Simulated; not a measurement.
# Nb2S2C, PBEsol with spin-orbit coupling: a self-consistent calculation at fixed positions

Program: an electronic-structure code (development build), plane waves with its own PAW datasets. The cell is strained, with displaced atoms. It was generated, and needn't be a real material.

## Input

Lengths are in Å, energies in eV and positions fractional. Keys for the starting density, mixing and convergence are left out.

```yaml
crystal:
  lattice:
    - [1.628958, 2.92408, 0.055612]
    - [-1.687728, 2.958011, -0.044492]
    - [0.279125, -1.944052, 8.794635]
  atoms:
    - { symbol: Nb, position: [0.343294, 0.381762, 0.095441], spin: 1, spin_axis: [0.03098, -0.21574, 0.97596] }
    - { symbol: Nb, position: [0.669807, 0.55498, 0.888378], spin: 1, spin_axis: [0.03098, -0.21574, 0.97596] }
    - { symbol: S, position: [0.243392, 0.208029, 0.698683] }
    - { symbol: S, position: [0.815774, 0.86773, 0.304491] }
    - { symbol: C, position: [0.996591, 0.983784, 0.002] }
kpoints:
  mp_grid: { grid: [6, 6, 2], shift: [0.5, 0.5, 0.0] }
magnetization:
  noncollinear: true
  spin_orbit: true
scf:
  occupations: { method: fermi_dirac }
hamiltonian:
  pseudopotentials: { kind: paw_fr }
  xc: pbesol
basis:
  ecutwfc: 420
```

## Result

- Free energy: -11011.7109 eV per cell, -2202.3422 eV per atom (its zero depends on the PAW datasets)
- Energy extrapolated to zero smearing: -11011.6851 eV per cell
- Valence electrons: 42
- k-points at the start of the run: 72
- Spin: spinor wavefunctions, with every site's spin moment under 0.01 μB

Electrons near each atom are the smooth valence density's integral over a sphere (radii in Å: Nb 1.40, S 1.32, C 1.06). The spheres may overlap, only waves up to 11 Å⁻¹ are summed, and the values aren't ionic charges.

| Atom | Electrons |
|---|---|
| Nb 1 | 11.99 |
| Nb 2 | 11.92 |
| S 3 | 5.30 |
| S 4 | 5.17 |
| C 5 | 4.25 |

Long-wave Fourier components of the smooth valence density, as its integral over the cell times exp(-iG·r), in electrons:

| h k l | d, Å | Re | Im |
|---|---|---|---|
| 0 0 1 | 8.786 | 19.0 | 0.95 |
| 0 0 2 | 4.393 | 1.79 | 0.56 |
| 0 0 3 | 2.929 | 1.67 | -0.96 |
| 1 1 -1 | 2.921 | -7.35 | 0.25 |
| 0 1 0 | 2.878 | -6.34 | -2.53 |
| 0 1 -1 | 2.873 | -7.04 | 0.62 |
| 1 1 0 | 2.873 | -1.00 | 1.79 |
| 1 0 0 | 2.861 | -3.27 | 0.10 |
| 1 0 -1 | 2.765 | -0.81 | 0.73 |
| 1 1 -2 | 2.681 | -5.48 | -1.97 |
| 1 0 1 | 2.677 | -5.39 | -0.77 |
| 0 1 1 | 2.615 | -6.39 | -3.31 |
| 0 1 -2 | 2.604 | 5.57 | 0.49 |
| 1 1 1 | 2.573 | 11.6 | 0.30 |

This state isn't known to be the ground state.
